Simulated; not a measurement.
# F6TiK2, PBE: a self-consistent calculation at fixed positions

Program: an electronic-structure code (development build), plane waves with its own PAW datasets. The cell is strained, with displaced atoms. It was generated, and needn't be a real material.

## Input

Lengths are in Å, energies in eV and positions fractional. Keys for the starting density, mixing and convergence are left out.

```yaml
crystal:
  lattice:
    - [5.726615, -0.028244, -0.025522]
    - [-2.887768, 4.97435, 0.020914]
    - [-0.020792, 0.00767, 4.694411]
  atoms:
    - { symbol: F, position: [0.141073, 0.836066, 0.230987] }
    - { symbol: F, position: [0.172478, 0.314942, 0.263347] }
    - { symbol: F, position: [0.677251, 0.864875, 0.240771] }
    - { symbol: F, position: [0.82646, 0.168069, 0.769852] }
    - { symbol: F, position: [0.320959, 0.174045, 0.762794] }
    - { symbol: F, position: [0.831182, 0.657773, 0.748191] }
    - { symbol: Ti, position: [0.004255, 0.993413, 0.996631] }
    - { symbol: K, position: [0.340999, 0.698579, 0.705445] }
    - { symbol: K, position: [0.640282, 0.296235, 0.320643] }
kpoints:
  mp_grid: { grid: [4, 4, 4], shift: [0.5, 0.0, 0.0] }
magnetization:
  spin_polarized: false
scf:
  occupations: { method: cold, width: 0.0798 }
  lower_state_search: "off"
hamiltonian:
  pseudopotentials: { kind: paw }
  xc: pbe
basis:
  ecutwfc: 420
```

## Result

- Free energy: -10437.2400 eV per cell, -1159.6933 eV per atom (its zero depends on the PAW datasets)
- Energy extrapolated to zero smearing: -10437.2400 eV per cell
- Valence electrons: 72
- k-points at the start of the run: 32
- Spin: not polarised

Electrons near each atom are the smooth valence density's integral over a sphere (radii in Å: F 0.96, Ti 1.40, K 1.40). The spheres may overlap, only waves up to 11 Å⁻¹ are summed, and the values aren't ionic charges.

| Atom | Electrons |
|---|---|
| F 1 | 6.72 |
| F 2 | 6.67 |
| F 3 | 6.68 |
| F 4 | 6.68 |
| F 5 | 6.69 |
| F 6 | 6.66 |
| Ti 7 | 11.57 |
| K 8 | 7.83 |
| K 9 | 7.85 |

Long-wave Fourier components of the smooth valence density, as its integral over the cell times exp(-iG·r), in electrons:

| h k l | d, Å | Re | Im |
|---|---|---|---|
| 1 -1 0 | 4.981 | 8.85 | -1.43 |
| 0 1 0 | 4.960 | 12.8 | -1.26 |
| 1 0 0 | 4.938 | 8.80 | -0.02 |
| 0 0 1 | 4.694 | 6.16 | 0.60 |
| 1 -1 -1 | 3.432 | 8.40 | 1.12 |
| 0 1 1 | 3.415 | 9.54 | -0.94 |
| 1 0 -1 | 3.413 | 11.1 | -0.13 |
| 0 1 -1 | 3.404 | 10.9 | 3.63 |
| 1 -1 1 | 3.400 | 10.4 | -1.45 |
| 1 0 1 | 3.392 | 9.21 | -0.69 |
| 1 -2 0 | 2.876 | 5.23 | 2.72 |
| 2 -1 0 | 2.863 | 6.05 | -4.56 |
| 1 1 0 | 2.851 | 5.39 | 2.18 |
| 2 -2 0 | 2.490 | -10.9 | -2.91 |

This state isn't known to be the ground state.
